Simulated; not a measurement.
# Cs2I2Ag2Pd2, a composed functional: a self-consistent calculation at fixed positions

Program: an electronic-structure code (development build), plane waves with its own PAW datasets. The cell is a known structure type with other elements put in, at an estimated volume. It was generated, and needn't be a real material.

## Input

Lengths are in Å, energies in eV and positions fractional. Keys for the starting density, mixing and convergence are left out.

```yaml
crystal:
  lattice:
    - [4.634964, 0.0, 0.0]
    - [2.317482, -7.512676, 0.0]
    - [0.0, 0.0, -7.328153]
  atoms:
    - { symbol: Cs, position: [0.39647, 0.20706, 0.25] }
    - { symbol: Cs, position: [0.60353, 0.79294, 0.75] }
    - { symbol: I, position: [0.29755, 0.4049, 0.75] }
    - { symbol: I, position: [0.70245, 0.5951, 0.25] }
    - { symbol: Ag, position: [0.88317, 0.23366, 0.75] }
    - { symbol: Ag, position: [0.11683, 0.76634, 0.25] }
    - { symbol: Pd, position: [0.0, 0.0, 0.5] }
    - { symbol: Pd, position: [0.0, 0.0, 0.0] }
kpoints:
  mp_grid: { grid: [4, 3, 3], shift: [0.0, 0.5, 0.0] }
magnetization:
  spin_polarized: false
scf:
  occupations: { method: fermi_dirac }
  lower_state_search: "off"
hamiltonian:
  pseudopotentials: { kind: paw }
  xc: { exchange: r2scan, correlation: pbesol }
basis:
  ecutwfc: 500
```

## Result

- Free energy: -55680.9072 eV per cell, -6960.1134 eV per atom (its zero depends on the PAW datasets)
- Energy extrapolated to zero smearing: -55680.8270 eV per cell
- Valence electrons: 126
- k-points at the start of the run: 14
- Spin: not polarised

Electrons near each atom are the smooth valence density's integral over a sphere (radii in Å: Cs 1.40, I 1.40, Ag 1.40, Pd 1.40). The spheres may overlap, only waves up to 11 Å⁻¹ are summed, and the values aren't ionic charges.

| Atom | Electrons |
|---|---|
| Cs 1 | 6.71 |
| Cs 2 | 6.71 |
| I 3 | 15.18 |
| I 4 | 15.18 |
| Ag 5 | 18.20 |
| Ag 6 | 18.20 |
| Pd 7 | 17.30 |
| Pd 8 | 17.30 |

Long-wave Fourier components of the smooth valence density, as its integral over the cell times exp(-iG·r), in electrons:

| h k l | d, Å | Re | Im |
|---|---|---|---|
| 0 1 0 | 7.513 | 15.5 | 0.00 |
| 0 1 1 | 5.246 | 36.9 | 0.00 |
| 0 1 -1 | 5.246 | -36.9 | 0.00 |
| 1 0 0 | 4.429 | 36.5 | 0.00 |
| 1 1 0 | 4.429 | 36.5 | 0.00 |
| 1 0 1 | 3.791 | -1.69 | 0.00 |
| 1 0 -1 | 3.791 | 1.69 | 0.00 |
| 1 1 1 | 3.791 | 1.69 | 0.00 |
| 1 1 -1 | 3.791 | -1.69 | 0.00 |
| 0 2 0 | 3.756 | 0.41 | 0.00 |
| 0 0 2 | 3.664 | -33.5 | 0.00 |
| 1 2 0 | 3.402 | 29.8 | 0.00 |
| 1 -1 0 | 3.402 | 29.8 | 0.00 |
| 0 2 1 | 3.343 | -18.6 | 0.00 |

This state isn't known to be the ground state.
